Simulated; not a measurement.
# CoO2H, r2SCANh: a self-consistent calculation at fixed positions

Program: an electronic-structure code (development build), plane waves with its own PAW datasets. The cell matches entry 9009884 of the Crystallography Open Database, at 0.980 times its volume per atom.

## Input

Lengths are in Å, energies in eV and positions fractional. Keys for the starting density, mixing and convergence are left out.

```yaml
crystal:
  lattice:
    - [1.4158419, 0.81743391, 4.35363191]
    - [-1.4158419, 0.81743391, 4.35363191]
    - [0.0, -1.63487776, 4.35363191]
  atoms:
    - { symbol: Co, position: [0.0, 0.0, 0.0], spin: 3.0 }
    - { symbol: O, position: [0.4051, 0.4051, 0.4051], spin: 0.0 }
    - { symbol: O, position: [0.5949, 0.5949, 0.5949], spin: 0.0 }
    - { symbol: H, position: [0.5, 0.5, 0.5], spin: 0.0 }
kpoints:
  mp_grid: { grid: [5, 5, 5], shift: [0, 0, 0] }
magnetization:
  spin_polarized: true
scf:
  occupations: { method: fermi_dirac }
hamiltonian:
  pseudopotentials: { kind: paw }
  xc: r2scanh
basis:
  ecutwfc: 500
```

## Result

The hybrid ran on the mesh above. Its free energy and density were then corrected to a 7×7×7 mesh, by adding the change that an r2SCAN run showed between the two meshes.

- Free energy: -6283.0897 eV per cell, -1570.7724 eV per atom (its zero depends on the PAW datasets)
- Valence electrons: 30
- k-points at the start of the run: 19
- Spin: collinear, with every site's spin moment under 0.01 μB

Electrons near each atom are the smooth valence density's integral over a sphere (radii in Å: Co 1.39, O 0.95, H 0.66). The spheres may overlap, only waves up to 11 Å⁻¹ are summed, and the values aren't ionic charges.

| Atom | Electrons |
|---|---|
| Co 1 | 18.14 |
| O 2 | 5.87 |
| O 3 | 5.87 |
| H 4 | 0.75 |

Long-wave Fourier components of the smooth valence density, as its integral over the cell times exp(-iG·r), in electrons:

| h k l | d, Å | Re | Im |
|---|---|---|---|
| 1 1 1 | 4.354 | 15.9 | 0.00 |
| 0 1 0 | 2.410 | 4.36 | 0.00 |
| 0 0 1 | 2.410 | 4.36 | 0.00 |
| 1 0 0 | 2.410 | 4.36 | 0.00 |
| 0 1 1 | 2.296 | 13.7 | 0.00 |
| 1 1 0 | 2.296 | 13.7 | 0.00 |
| 1 0 1 | 2.296 | 13.7 | 0.00 |
| 2 2 2 | 2.177 | 4.40 | 0.00 |
| 1 2 1 | 1.961 | 5.41 | 0.00 |
| 1 1 2 | 1.961 | 5.41 | 0.00 |
| 2 1 1 | 1.961 | 5.41 | 0.00 |
| 1 2 2 | 1.788 | 13.4 | 0.00 |
| 2 2 1 | 1.788 | 13.4 | 0.00 |
| 2 1 2 | 1.788 | 13.4 | 0.00 |

This state isn't known to be the ground state. A hybrid can settle in a wrong state on a partly filled d or f shell, so these values are doubtful.
